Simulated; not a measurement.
# CoO2H2, a composed functional: a self-consistent calculation at fixed positions

Program: an electronic-structure code (development build), plane waves with its own PAW datasets. The cell is a slab in vacuum. It was generated, and needn't be a real material.

## Input

Lengths are in Å, energies in eV and positions fractional. Keys for the starting density, mixing and convergence are left out.

```yaml
crystal:
  lattice:
    - [3.158964, 0.0, 0.0]
    - [0.030013, 4.663384, 0.0]
    - [0.0, 0.0, 18.8258227]
  atoms:
    - { symbol: Co, position: [0.741026, 0.000838, 0.50216147] }
    - { symbol: O, position: [0.23905, 0.22771, 0.54849251] }
    - { symbol: O, position: [0.246884, 0.775397, 0.45150749] }
    - { symbol: H, position: [0.239144, 0.43222, 0.5476388] }
    - { symbol: H, position: [0.255258, 0.574037, 0.45183321] }
kpoints:
  mp_grid: { grid: [6, 4, 1], shift: [0.0, 0.5, 0.0] }
magnetization:
  spin_polarized: true
scf:
  occupations: { method: methfessel_paxton, width: 0.288 }
hamiltonian:
  pseudopotentials: { kind: paw }
  xc: { exchange: r2scan, correlation: pbe }
efield:
  axis: 3
  dipole_correction: true
basis:
  ecutwfc: 500
```

## Result

- Free energy: -6298.8312 eV per cell, -1259.7662 eV per atom (its zero depends on the PAW datasets)
- Energy extrapolated to zero smearing: -6298.8312 eV per cell
- Valence electrons: 31
- k-points at the start of the run: 12
- Spin: collinear
- Total spin moment of the cell: about 3.0 μB

Electrons near each atom are the smooth valence density's integral over a sphere (radii in Å: Co 1.39, O 0.95, H 0.66). The spheres may overlap, only waves up to 11 Å⁻¹ are summed, and the values aren't ionic charges. The spin moments are the program's own, from other spheres that don't overlap.

| Atom | Electrons | Spin moment, μB |
|---|---|---|
| Co 1 | 16.03 | 2.61 |
| O 2 | 5.86 | 0.05 |
| O 3 | 5.86 | 0.05 |
| H 4 | 1.09 | 0.00 |
| H 5 | 1.13 | 0.00 |

Long-wave Fourier components of the smooth valence density, as the integral over the cell of the density times exp(-iG·r), in electrons:

| h k l | d, Å | Re | Im |
|---|---|---|---|
| 0 0 1 | 18.826 | -30.1 | 0.22 |
| 0 0 2 | 9.413 | 27.3 | -0.43 |
| 0 0 3 | 6.275 | -23.4 | 0.62 |
| 0 0 4 | 4.707 | 18.8 | -0.78 |
| 0 1 0 | 4.663 | 14.9 | -0.07 |
| 0 1 1 | 4.527 | -11.3 | 0.22 |
| 0 1 -1 | 4.527 | -18.3 | -0.09 |
| 0 1 2 | 4.179 | 7.88 | -0.38 |
| 0 1 -2 | 4.179 | 20.9 | 0.25 |
| 0 0 5 | 3.765 | -14.2 | 0.92 |
| 0 1 3 | 3.743 | -5.19 | 0.53 |
| 0 1 -3 | 3.743 | -22.4 | -0.40 |
| 0 1 4 | 3.313 | 3.49 | -0.67 |
| 0 1 -4 | 3.313 | 22.6 | 0.55 |

This state isn't known to be the ground state.
